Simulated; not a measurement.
# ReO2, PBE: a self-consistent calculation at fixed positions

Program: an electronic-structure code (development build), plane waves with its own PAW datasets. The cell is a known structure type with other elements put in, then strained and with its atoms displaced. It was generated, and needn't be a real material.

## Input

Lengths are in Å, energies in eV and positions fractional. Keys for the starting density, mixing and convergence are left out.

```yaml
crystal:
  lattice:
    - [0.009559, 2.390553, 2.3677]
    - [2.386323, 0.000525, 2.376733]
    - [2.399304, 2.412567, -0.012456]
  atoms:
    - { symbol: Re, position: [0.012695, 0.968303, 0.016508] }
    - { symbol: O, position: [0.298197, 0.222215, 0.223131] }
    - { symbol: O, position: [0.723142, 0.722194, 0.774512] }
kpoints:
  mp_grid: { grid: [7, 6, 6], shift: [0.0, 0.0, 0.5] }
magnetization:
  spin_polarized: false
scf:
  occupations: { method: fermi_dirac }
  lower_state_search: "off"
hamiltonian:
  pseudopotentials: { kind: paw }
  xc: pbe
basis:
  ecutwfc: 420
```

## Result

- Free energy: -12000.3714 eV per cell, -4000.1238 eV per atom (its zero depends on the PAW datasets)
- Energy extrapolated to zero smearing: -12000.3277 eV per cell
- Valence electrons: 27
- k-points at the start of the run: 126
- Spin: not polarised

Electrons near each atom are the smooth valence density's integral over a sphere (radii in Å: Re 1.40, O 0.95). The spheres may overlap, only waves up to 11 Å⁻¹ are summed, and the values aren't ionic charges.

| Atom | Electrons |
|---|---|
| Re 1 | 14.31 |
| O 2 | 5.88 |
| O 3 | 5.87 |

Long-wave Fourier components of the smooth valence density, as the integral over the cell of the density times exp(-iG·r), in electrons:

| h k l | d, Å | Re | Im |
|---|---|---|---|
| 0 0 1 | 2.777 | 8.81 | -0.77 |
| 1 1 1 | 2.758 | 8.06 | 0.19 |
| 0 1 0 | 2.757 | 7.29 | 1.47 |
| 1 0 0 | 2.743 | 5.43 | -0.46 |
| 1 0 1 | 2.401 | -1.28 | -0.71 |
| 0 1 1 | 2.388 | -1.03 | -0.75 |
| 1 1 0 | 2.378 | -1.03 | -0.04 |
| 1 1 2 | 1.701 | 7.90 | 0.29 |
| 0 1 -1 | 1.697 | 7.64 | 1.73 |
| 1 0 -1 | 1.686 | 7.40 | -0.24 |
| 1 -1 0 | 1.685 | 7.39 | -1.94 |
| 1 2 1 | 1.684 | 7.48 | 1.99 |
| 2 1 1 | 1.682 | 7.50 | 0.01 |
| 1 0 2 | 1.454 | 1.73 | -0.58 |

This state isn't known to be the ground state.
